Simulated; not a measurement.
# S2GdK, r2SCAN +U with spin-orbit coupling: a self-consistent calculation at fixed positions

Program: an electronic-structure code (development build), plane waves with its own PAW datasets. The cell is a known structure type with other elements put in, at an estimated volume. It was generated, and needn't be a real material.

## Input

Lengths are in Å, energies in eV and positions fractional. Keys for the starting density, mixing and convergence are left out.

```yaml
crystal:
  lattice:
    - [4.261618, 0.0, 0.0]
    - [-2.130809, 3.690675, 0.0]
    - [-2.130809, 1.230225, 7.303703]
  atoms:
    - { symbol: S, position: [0.23718, 0.76282, 0.71154] }
    - { symbol: S, position: [0.76282, 0.23718, 0.28846] }
    - { symbol: Gd, position: [0.5, 0.5, 0.5], spin: 7, spin_axis: [-0.27648, 0.15962, 0.94767] }
    - { symbol: K, position: [0.0, 0.0, 0.0] }
kpoints:
  mp_grid: { grid: [5, 5, 3], shift: [0.5, 0.5, 0.0] }
magnetization:
  noncollinear: true
  spin_orbit: true
scf:
  occupations: { method: fermi_dirac }
hamiltonian:
  pseudopotentials: { kind: paw_fr }
  xc: r2scan
  hubbard:
    projectors: all-electron-ortho-atomic
    sites: [{ species: Gd, l: f, u_eff: 2.31 }]
basis:
  ecutwfc: 500
```

## Result

- Free energy: -12688.7166 eV per cell, -3172.1791 eV per atom (its zero depends on the PAW datasets)
- Energy extrapolated to zero smearing: -12688.7166 eV per cell
- Valence electrons: 39
- k-points at the start of the run: 38
- Spin: spinor wavefunctions
- Total spin moment of the cell: about (-1.9, 1.1, 6.6) μB

Electrons near each atom are the smooth valence density's integral over a sphere (radii in Å: S 1.32, Gd 1.40, K 1.40). The spheres may overlap, only waves up to 11 Å⁻¹ are summed, and the values aren't ionic charges. The spin moments are the program's own, under a smooth weight round each atom that overlaps its neighbours', so an atom can show some of a neighbour's spin and they needn't add up to the total.

| Atom | Electrons | Spin moment (x, y, z), μB |
|---|---|---|
| S 1 | 5.34 | 0.01, -0.01, -0.03 |
| S 2 | 5.34 | 0.01, -0.01, -0.03 |
| Gd 3 | 15.47 | -1.86, 1.07, 6.37 |
| K 4 | 7.84 | 0.00, 0.00, 0.00 |

Eigenvalues of the Hubbard occupation matrices (spin and orbital together):

- Gd 3 4f: 0.00 0.00 0.00 0.00 0.01 0.01 0.01 1.00 1.00 1.00 1.00 1.00 1.00 1.00

Long-wave Fourier components of the smooth valence density, as its integral over the cell times exp(-iG·r), in electrons:

| h k l | d, Å | Re | Im |
|---|---|---|---|
| 0 0 1 | 7.304 | -10.6 | 0.00 |
| 0 0 2 | 3.652 | 11.5 | 0.00 |
| 0 1 0 | 3.639 | -5.41 | 0.00 |
| 1 0 0 | 3.639 | -5.41 | 0.00 |
| 1 -1 -1 | 3.639 | -5.41 | 0.00 |
| 0 1 1 | 3.498 | 10.6 | 0.00 |
| 1 0 -1 | 3.498 | 10.6 | 0.00 |
| 1 -1 0 | 3.498 | 10.6 | 0.00 |
| 0 1 -1 | 3.061 | 21.0 | 0.00 |
| 1 0 1 | 3.061 | 21.0 | 0.00 |
| 1 -1 -2 | 3.061 | 21.0 | 0.00 |
| 0 1 2 | 2.823 | -3.15 | 0.00 |
| 1 0 -2 | 2.823 | -3.15 | 0.00 |
| 1 -1 1 | 2.823 | -3.15 | 0.00 |

This state isn't known to be the ground state.
